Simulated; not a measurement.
# Ba2MnTeO6, a composed functional: a self-consistent calculation at fixed positions

Program: an electronic-structure code (development build), plane waves with its own PAW datasets. The cell is strained, with displaced atoms. It was generated, and needn't be a real material.

## Input

Lengths are in Å, energies in eV and positions fractional. Keys for the starting density, mixing and convergence are left out.

```yaml
crystal:
  lattice:
    - [-0.000934, 4.240633, 4.232036]
    - [4.044587, 0.039129, 4.191972]
    - [4.143414, 4.299396, -0.059698]
  atoms:
    - { symbol: Ba, position: [0.261005, 0.240662, 0.239096] }
    - { symbol: Ba, position: [0.763379, 0.733549, 0.752609] }
    - { symbol: Mn, position: [0.994843, 0.985923, 0.013425] }
    - { symbol: Te, position: [0.500318, 0.494432, 0.503436] }
    - { symbol: O, position: [0.722957, 0.275062, 0.273882] }
    - { symbol: O, position: [0.27179, 0.730142, 0.262329] }
    - { symbol: O, position: [0.253896, 0.740377, 0.751982] }
    - { symbol: O, position: [0.725764, 0.260991, 0.726088] }
    - { symbol: O, position: [0.262466, 0.252354, 0.755702] }
    - { symbol: O, position: [0.725327, 0.755736, 0.2617] }
kpoints:
  mp_grid: { grid: [4, 4, 4], shift: [0.0, 0.0, 0.0] }
magnetization:
  spin_polarized: false
scf:
  occupations: { method: fermi_dirac, width: 0.0209 }
  lower_state_search: "off"
hamiltonian:
  pseudopotentials: { kind: paw }
  xc: { exchange: r2scan, correlation: pbesol }
basis:
  ecutwfc: 500
```

## Result

- Free energy: -26284.3721 eV per cell, -2628.4372 eV per atom (its zero depends on the PAW datasets)
- Energy extrapolated to zero smearing: -26284.3643 eV per cell
- Valence electrons: 87
- k-points at the start of the run: 36
- Spin: not polarised

Electrons near each atom are the smooth valence density's integral over a sphere (radii in Å: Ba 1.40, Mn 1.40, Te 1.40, O 0.95). The spheres may overlap, only waves up to 11 Å⁻¹ are summed, and the values aren't ionic charges.

| Atom | Electrons |
|---|---|
| Ba 1 | 7.35 |
| Ba 2 | 7.34 |
| Mn 3 | 14.09 |
| Te 4 | 14.96 |
| O 5 | 5.82 |
| O 6 | 5.72 |
| O 7 | 5.72 |
| O 8 | 5.77 |
| O 9 | 5.70 |
| O 10 | 5.71 |

Long-wave Fourier components of the smooth valence density, as the integral over the cell of the density times exp(-iG·r), in electrons:

| h k l | d, Å | Re | Im |
|---|---|---|---|
| 0 0 1 | 4.927 | -1.36 | -0.75 |
| 1 0 0 | 4.835 | -3.47 | 0.25 |
| 1 1 1 | 4.834 | -3.57 | 0.28 |
| 0 1 0 | 4.772 | -2.03 | 0.69 |
| 1 0 1 | 4.250 | 23.4 | -1.07 |
| 1 1 0 | 4.241 | 23.0 | 2.29 |
| 0 1 1 | 4.093 | 23.3 | 0.24 |
| 0 1 -1 | 3.008 | 17.1 | 2.80 |
| 2 1 1 | 2.995 | 17.7 | -0.03 |
| 1 1 2 | 2.983 | 17.5 | -0.78 |
| 1 0 -1 | 2.981 | 17.2 | -1.79 |
| 1 -1 0 | 2.914 | 16.8 | -2.25 |
| 1 2 1 | 2.910 | 16.6 | 4.84 |
| 1 0 2 | 2.579 | 4.16 | -0.69 |

This state isn't known to be the ground state. Spin polarisation was switched off, and a magnetic state may lie much lower.
